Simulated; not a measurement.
# Si8Ba4, PBE: a self-consistent calculation at fixed positions

Program: an electronic-structure code (development build), plane waves with its own PAW datasets. The cell is disordered. It was generated, and needn't be a real material.

## Input

Lengths are in Å, energies in eV and positions fractional. Keys for the starting density, mixing and convergence are left out.

```yaml
crystal:
  lattice:
    - [6.57955, 0.72221, -0.862484]
    - [0.798403, 7.401646, -0.360035]
    - [0.793539, 0.200757, 6.626714]
  atoms:
    - { symbol: Si, position: [0.276694, 0.732591, 0.611351] }
    - { symbol: Si, position: [0.485177, 0.832581, 0.073318] }
    - { symbol: Si, position: [0.911607, 0.878247, 0.568396] }
    - { symbol: Si, position: [0.563854, 0.868682, 0.718585] }
    - { symbol: Si, position: [0.614642, 0.515015, 0.610429] }
    - { symbol: Si, position: [0.909628, 0.325001, 0.42715] }
    - { symbol: Si, position: [0.156344, 0.078544, 0.604875] }
    - { symbol: Si, position: [0.775792, 0.661361, 0.360717] }
    - { symbol: Ba, position: [0.96643, 0.094316, 0.027161] }
    - { symbol: Ba, position: [0.412783, 0.286898, 0.881306] }
    - { symbol: Ba, position: [0.918039, 0.609044, 0.928332] }
    - { symbol: Ba, position: [0.535394, 0.139062, 0.377021] }
kpoints:
  mp_grid: { grid: [3, 3, 3], shift: [0.0, 0.5, 0.5] }
magnetization:
  spin_polarized: false
scf:
  occupations: { method: fermi_dirac }
  lower_state_search: "off"
hamiltonian:
  pseudopotentials: { kind: paw }
  xc: pbe
basis:
  ecutwfc: 420
```

## Result

- Free energy: -28881.7762 eV per cell, -2406.8147 eV per atom (its zero depends on the PAW datasets)
- Energy extrapolated to zero smearing: -28881.6489 eV per cell
- Valence electrons: 72
- k-points at the start of the run: 14
- Spin: not polarised

Electrons near each atom are the smooth valence density's integral over a sphere (radii in Å: Si 1.40, Ba 1.40). The spheres may overlap, only waves up to 11 Å⁻¹ are summed, and the values aren't ionic charges.

| Atom | Electrons |
|---|---|
| Si 1 | 3.26 |
| Si 2 | 3.08 |
| Si 3 | 3.43 |
| Si 4 | 3.41 |
| Si 5 | 3.45 |
| Si 6 | 3.24 |
| Si 7 | 3.35 |
| Si 8 | 3.30 |
| Ba 9 | 7.43 |
| Ba 10 | 7.47 |
| Ba 11 | 7.50 |
| Ba 12 | 7.52 |

Long-wave Fourier components of the smooth valence density, as its integral over the cell times exp(-iG·r), in electrons:

| h k l | d, Å | Re | Im |
|---|---|---|---|
| 0 1 0 | 7.272 | 6.06 | -3.99 |
| 0 0 1 | 6.677 | 1.87 | 7.06 |
| 1 0 0 | 6.512 | -1.24 | 6.79 |
| 1 1 0 | 5.486 | -6.16 | 1.39 |
| 0 1 -1 | 4.927 | 1.73 | 2.72 |
| 0 1 1 | 4.909 | -5.33 | -5.08 |
| 1 0 -1 | 4.678 | 1.43 | -1.28 |
| 1 0 1 | 4.646 | 10.5 | -1.44 |
| 1 -1 0 | 4.396 | 2.79 | -7.51 |
| 1 1 -1 | 4.256 | -1.14 | 1.02 |
| 1 1 1 | 4.221 | -3.13 | 0.81 |
| 1 -1 -1 | 3.676 | 1.62 | -3.53 |
| 1 -1 1 | 3.668 | 6.41 | 6.03 |
| 0 2 0 | 3.636 | -3.73 | -8.95 |

This state isn't known to be the ground state.
